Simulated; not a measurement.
# Li4Fe2Si2O8, a composed functional: a self-consistent calculation at fixed positions

Program: an electronic-structure code (development build), plane waves with its own PAW datasets. The cell is strained, with displaced atoms. It was generated, and needn't be a real material.

## Input

Lengths are in Å, energies in eV and positions fractional. Keys for the starting density, mixing and convergence are left out.

```yaml
crystal:
  lattice:
    - [6.01626, -0.030545, 0.300566]
    - [-0.026039, 5.312817, 0.027598]
    - [0.23806, 0.025642, 4.816873]
  atoms:
    - { symbol: Li, position: [0.255893, 0.338461, 0.016578] }
    - { symbol: Li, position: [0.247016, 0.654004, 0.515274] }
    - { symbol: Li, position: [0.763019, 0.339484, 0.997091] }
    - { symbol: Li, position: [0.748289, 0.676483, 0.498498] }
    - { symbol: Fe, position: [0.501658, 0.818099, 0.993492] }
    - { symbol: Fe, position: [0.999178, 0.173768, 0.505105] }
    - { symbol: Si, position: [0.004352, 0.821788, 0.006474] }
    - { symbol: Si, position: [0.495843, 0.173302, 0.50976] }
    - { symbol: O, position: [0.213845, 0.685171, 0.91195] }
    - { symbol: O, position: [0.27194, 0.312021, 0.390595] }
    - { symbol: O, position: [0.774752, 0.692897, 0.913222] }
    - { symbol: O, position: [0.722491, 0.316679, 0.401962] }
    - { symbol: O, position: [0.003567, 0.121845, 0.919527] }
    - { symbol: O, position: [0.505551, 0.873163, 0.429265] }
    - { symbol: O, position: [0.495984, 0.157139, 0.824757] }
    - { symbol: O, position: [0.001712, 0.819419, 0.335619] }
kpoints:
  mp_grid: { grid: [3, 4, 4], shift: [0.0, 0.5, 0.5] }
magnetization:
  spin_polarized: false
scf:
  occupations: { method: fermi_dirac, width: 0.03 }
  lower_state_search: "off"
hamiltonian:
  pseudopotentials: { kind: paw }
  xc: { exchange: { rpw86: 0.81, b88: 0.19 }, correlation: lda }
basis:
  ecutwfc: 420
```

## Result

- Free energy: -15866.9623 eV per cell, -991.6851 eV per atom (its zero depends on the PAW datasets)
- Energy extrapolated to zero smearing: -15866.9398 eV per cell
- Valence electrons: 100
- k-points at the start of the run: 24
- Spin: not polarised

Electrons near each atom are the smooth valence density's integral over a sphere (radii in Å: Li 1.40, Fe 1.40, Si 1.40, O 0.95). The spheres may overlap, only waves up to 11 Å⁻¹ are summed, and the values aren't ionic charges.

| Atom | Electrons |
|---|---|
| Li 1 | 4.06 |
| Li 2 | 3.83 |
| Li 3 | 3.79 |
| Li 4 | 4.12 |
| Fe 5 | 16.19 |
| Fe 6 | 16.10 |
| Si 7 | 8.09 |
| Si 8 | 7.69 |
| O 9 | 6.03 |
| O 10 | 5.91 |
| O 11 | 5.95 |
| O 12 | 5.93 |
| O 13 | 5.88 |
| O 14 | 5.87 |
| O 15 | 5.99 |
| O 16 | 5.94 |

Long-wave Fourier components of the smooth valence density, as its integral over the cell times exp(-iG·r), in electrons:

| h k l | d, Å | Re | Im |
|---|---|---|---|
| 1 0 0 | 5.994 | 0.55 | -0.01 |
| 0 1 0 | 5.312 | 14.4 | 1.06 |
| 0 0 1 | 4.799 | 0.14 | 0.57 |
| 1 -1 0 | 3.997 | 0.51 | 15.5 |
| 1 1 0 | 3.954 | -0.90 | -14.8 |
| 1 0 1 | 3.942 | -15.2 | -3.05 |
| 0 1 1 | 3.581 | -0.35 | 24.1 |
| 1 0 -1 | 3.577 | -14.8 | 2.13 |
| 0 1 -1 | 3.541 | -0.84 | 20.6 |
| 1 1 1 | 3.169 | -5.85 | -1.49 |
| 1 -1 1 | 3.162 | -7.34 | -2.08 |
| 2 0 0 | 2.997 | 18.1 | -1.13 |
| 1 -1 -1 | 2.988 | -5.41 | 2.31 |
| 1 1 -1 | 2.947 | -7.81 | 0.95 |

This state isn't known to be the ground state.
